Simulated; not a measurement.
# Sb8Rh4, r2SCAN: a self-consistent calculation at fixed positions

Program: an electronic-structure code (development build), plane waves with its own PAW datasets. The cell is strained, with displaced atoms. It was generated, and needn't be a real material.

## Input

Lengths are in Å, energies in eV and positions fractional. Keys for the starting density, mixing and convergence are left out.

```yaml
crystal:
  lattice:
    - [6.590168, 0.032255, -0.101104]
    - [0.031982, 6.366864, -0.042199]
    - [-3.096248, -0.053092, 5.819206]
  atoms:
    - { symbol: Sb, position: [0.169577, 0.671175, 0.377398] }
    - { symbol: Sb, position: [0.836725, 0.118394, 0.134414] }
    - { symbol: Sb, position: [0.841902, 0.334504, 0.604665] }
    - { symbol: Sb, position: [0.162851, 0.869334, 0.885661] }
    - { symbol: Sb, position: [0.336606, 0.35539, 0.166213] }
    - { symbol: Sb, position: [0.624637, 0.861286, 0.300771] }
    - { symbol: Sb, position: [0.637513, 0.634186, 0.816621] }
    - { symbol: Sb, position: [0.351854, 0.139517, 0.67457] }
    - { symbol: Rh, position: [0.279454, 0.007467, 0.274653] }
    - { symbol: Rh, position: [0.734949, 0.482425, 0.21489] }
    - { symbol: Rh, position: [0.707606, 0.00894, 0.702528] }
    - { symbol: Rh, position: [0.283541, 0.478909, 0.80611] }
kpoints:
  mp_grid: { grid: [3, 3, 3], shift: [0.0, 0.0, 0.5] }
magnetization:
  spin_polarized: false
scf:
  occupations: { method: fermi_dirac }
  lower_state_search: "off"
hamiltonian:
  pseudopotentials: { kind: paw }
  xc: r2scan
basis:
  ecutwfc: 500
```

## Result

- Free energy: -77656.9969 eV per cell, -6471.4164 eV per atom (its zero depends on the PAW datasets)
- Energy extrapolated to zero smearing: -77656.9741 eV per cell
- Valence electrons: 188
- k-points at the start of the run: 14
- Spin: not polarised

Electrons near each atom are the smooth valence density's integral over a sphere (radii in Å: Sb 1.40, Rh 1.40). The spheres may overlap, only waves up to 11 Å⁻¹ are summed, and the values aren't ionic charges.

| Atom | Electrons |
|---|---|
| Sb 1 | 13.21 |
| Sb 2 | 13.31 |
| Sb 3 | 13.29 |
| Sb 4 | 13.28 |
| Sb 5 | 13.44 |
| Sb 6 | 13.42 |
| Sb 7 | 13.28 |
| Sb 8 | 13.45 |
| Rh 9 | 17.02 |
| Rh 10 | 16.63 |
| Rh 11 | 16.75 |
| Rh 12 | 16.75 |

Long-wave Fourier components of the smooth valence density, as its integral over the cell times exp(-iG·r), in electrons:

| h k l | d, Å | Re | Im |
|---|---|---|---|
| 0 1 0 | 6.366 | 5.82 | -4.93 |
| 0 0 1 | 5.771 | 2.33 | -3.34 |
| 1 0 0 | 5.770 | -16.3 | -2.82 |
| 1 0 -1 | 5.676 | -1.01 | -1.59 |
| 0 1 -1 | 4.304 | -8.57 | 3.37 |
| 1 1 0 | 4.281 | 2.81 | -1.66 |
| 1 -1 0 | 4.270 | -3.58 | 0.59 |
| 1 1 -1 | 4.269 | 31.0 | 3.36 |
| 0 1 1 | 4.248 | -3.46 | -0.84 |
| 1 -1 -1 | 4.205 | 38.3 | -4.25 |
| 1 0 1 | 3.350 | -0.32 | -6.38 |
| 1 0 -2 | 3.295 | -7.34 | -2.06 |
| 2 0 -1 | 3.295 | -5.57 | -4.28 |
| 0 2 0 | 3.183 | 28.3 | 3.29 |

This state isn't known to be the ground state.
